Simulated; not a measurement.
# SmP2Co2, PBE: a self-consistent calculation at fixed positions

Program: an electronic-structure code (development build), plane waves with its own PAW datasets. The cell is a known structure type with other elements put in, then strained and with its atoms displaced. It was generated, and needn't be a real material.

## Input

Lengths are in Å, energies in eV and positions fractional. Keys for the starting density, mixing and convergence are left out.

```yaml
crystal:
  lattice:
    - [0.067506, 4.006094, -0.004373]
    - [3.957012, 0.067506, -0.05629]
    - [2.079808, 2.042047, -4.667956]
  atoms:
    - { symbol: Sm, position: [0.983344, 0.01846, 0.015426] }
    - { symbol: P, position: [0.355637, 0.418343, 0.249355] }
    - { symbol: P, position: [0.627454, 0.62737, 0.734835] }
    - { symbol: Co, position: [0.743924, 0.239819, 0.498671] }
    - { symbol: Co, position: [0.253603, 0.735795, 0.579406] }
kpoints:
  mp_grid: { grid: [5, 5, 4], shift: [0.5, 0.5, 0.5] }
magnetization:
  spin_polarized: false
scf:
  occupations: { method: fermi_dirac }
  lower_state_search: "off"
hamiltonian:
  pseudopotentials: { kind: paw }
  xc: pbe
basis:
  ecutwfc: 420
```

## Result

- Free energy: -20007.8624 eV per cell, -4001.5725 eV per atom (its zero depends on the PAW datasets)
- Energy extrapolated to zero smearing: -20007.4595 eV per cell
- Valence electrons: 60
- k-points at the start of the run: 50
- Spin: not polarised

Electrons near each atom are the smooth valence density's integral over a sphere (radii in Å: Sm 1.40, P 1.39, Co 1.39). The spheres may overlap, only waves up to 11 Å⁻¹ are summed, and the values aren't ionic charges.

| Atom | Electrons |
|---|---|
| Sm 1 | 13.80 |
| P 2 | 4.82 |
| P 3 | 5.46 |
| Co 4 | 17.14 |
| Co 5 | 17.29 |

Long-wave Fourier components of the smooth valence density, as its integral over the cell times exp(-iG·r), in electrons:

| h k l | d, Å | Re | Im |
|---|---|---|---|
| 0 0 1 | 4.636 | -16.3 | 5.83 |
| 1 0 1 | 3.678 | 14.3 | -2.14 |
| 0 1 1 | 3.675 | 0.68 | -0.80 |
| 1 0 0 | 3.674 | 6.11 | 0.89 |
| 0 1 0 | 3.600 | 5.88 | -0.64 |
| 1 1 1 | 2.862 | -12.1 | 2.83 |
| 1 -1 0 | 2.767 | -13.6 | 4.04 |
| 0 1 2 | 2.470 | 18.2 | -6.50 |
| 1 1 2 | 2.460 | 24.2 | -9.13 |
| 1 0 2 | 2.449 | -1.94 | 5.03 |
| 1 0 -1 | 2.445 | 3.46 | 0.13 |
| 1 1 0 | 2.412 | 28.9 | 1.76 |
| 0 1 -1 | 2.402 | 13.4 | 1.50 |
| 1 -1 -1 | 2.396 | 27.1 | 5.75 |

This state isn't known to be the ground state.
